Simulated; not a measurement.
# Yb4SeS5, a composed functional: a self-consistent calculation at fixed positions

Program: an electronic-structure code (development build), plane waves with its own PAW datasets. The cell is a crystal's, with a point defect. It was generated, and needn't be a real material.

## Input

Lengths are in Å, energies in eV and positions fractional. Keys for the starting density, mixing and convergence are left out.

```yaml
crystal:
  lattice:
    - [3.086491, -5.933903, -0.075344]
    - [3.192732, -2.146344, -5.744583]
    - [7.073761, 0.023428, -0.121434]
  atoms:
    - { symbol: Yb, position: [0.659422, 0.65602, 0.032905] }
    - { symbol: Yb, position: [0.839055, 0.895875, 0.469779] }
    - { symbol: Yb, position: [0.34701, 0.358514, 0.932511] }
    - { symbol: Yb, position: [0.179283, 0.127152, 0.53371] }
    - { symbol: Se, position: [0.07012, 0.729516, 0.76268] }
    - { symbol: S, position: [0.421189, 0.053481, 0.773688] }
    - { symbol: S, position: [0.76355, 0.426949, 0.765309] }
    - { symbol: S, position: [0.926773, 0.279782, 0.2438] }
    - { symbol: S, position: [0.549925, 0.958641, 0.230844] }
    - { symbol: S, position: [0.223535, 0.602289, 0.241008] }
kpoints:
  mp_grid: { grid: [3, 3, 3], shift: [0.0, 0.5, 0.0] }
magnetization:
  spin_polarized: false
scf:
  occupations: { method: cold, width: 0.0372 }
  lower_state_search: standard
hamiltonian:
  pseudopotentials: { kind: paw }
  xc: { exchange: r2scan, correlation: pbe }
basis:
  ecutwfc: 500
```

## Result

- Free energy: -65239.1279 eV per cell, -6523.9128 eV per atom (its zero depends on the PAW datasets)
- Energy extrapolated to zero smearing: -65239.1279 eV per cell
- Valence electrons: 142
- k-points at the start of the run: 14
- Spin: not polarised

Electrons near each atom are the smooth valence density's integral over a sphere (radii in Å: Yb 1.40, Se 1.40, S 1.32). The spheres may overlap, only waves up to 11 Å⁻¹ are summed, and the values aren't ionic charges.

| Atom | Electrons |
|---|---|
| Yb 1 | 22.11 |
| Yb 2 | 22.02 |
| Yb 3 | 22.13 |
| Yb 4 | 22.01 |
| Se 5 | 15.44 |
| S 6 | 5.52 |
| S 7 | 5.35 |
| S 8 | 5.50 |
| S 9 | 5.43 |
| S 10 | 5.29 |

Long-wave Fourier components of the smooth valence density, as its integral over the cell times exp(-iG·r), in electrons:

| h k l | d, Å | Re | Im |
|---|---|---|---|
| 0 0 1 | 5.956 | 2.01 | 14.2 |
| 0 1 0 | 5.681 | 4.66 | 8.63 |
| 1 1 1 | 5.556 | -17.5 | -0.26 |
| 1 0 0 | 5.550 | 6.38 | -5.34 |
| 0 1 1 | 4.984 | -47.3 | 0.53 |
| 1 1 0 | 4.955 | -22.4 | 10.1 |
| 1 0 1 | 4.820 | -20.1 | 7.77 |
| 0 1 -1 | 3.579 | -49.6 | 8.44 |
| 1 0 -1 | 3.575 | -53.3 | -3.42 |
| 1 1 2 | 3.526 | -51.4 | -8.49 |
| 1 2 1 | 3.456 | 57.1 | -14.5 |
| 1 -1 0 | 3.407 | 50.7 | -7.23 |
| 2 1 1 | 3.343 | 54.6 | 0.14 |
| 1 1 -1 | 3.079 | 7.24 | -1.71 |

This state isn't known to be the ground state.
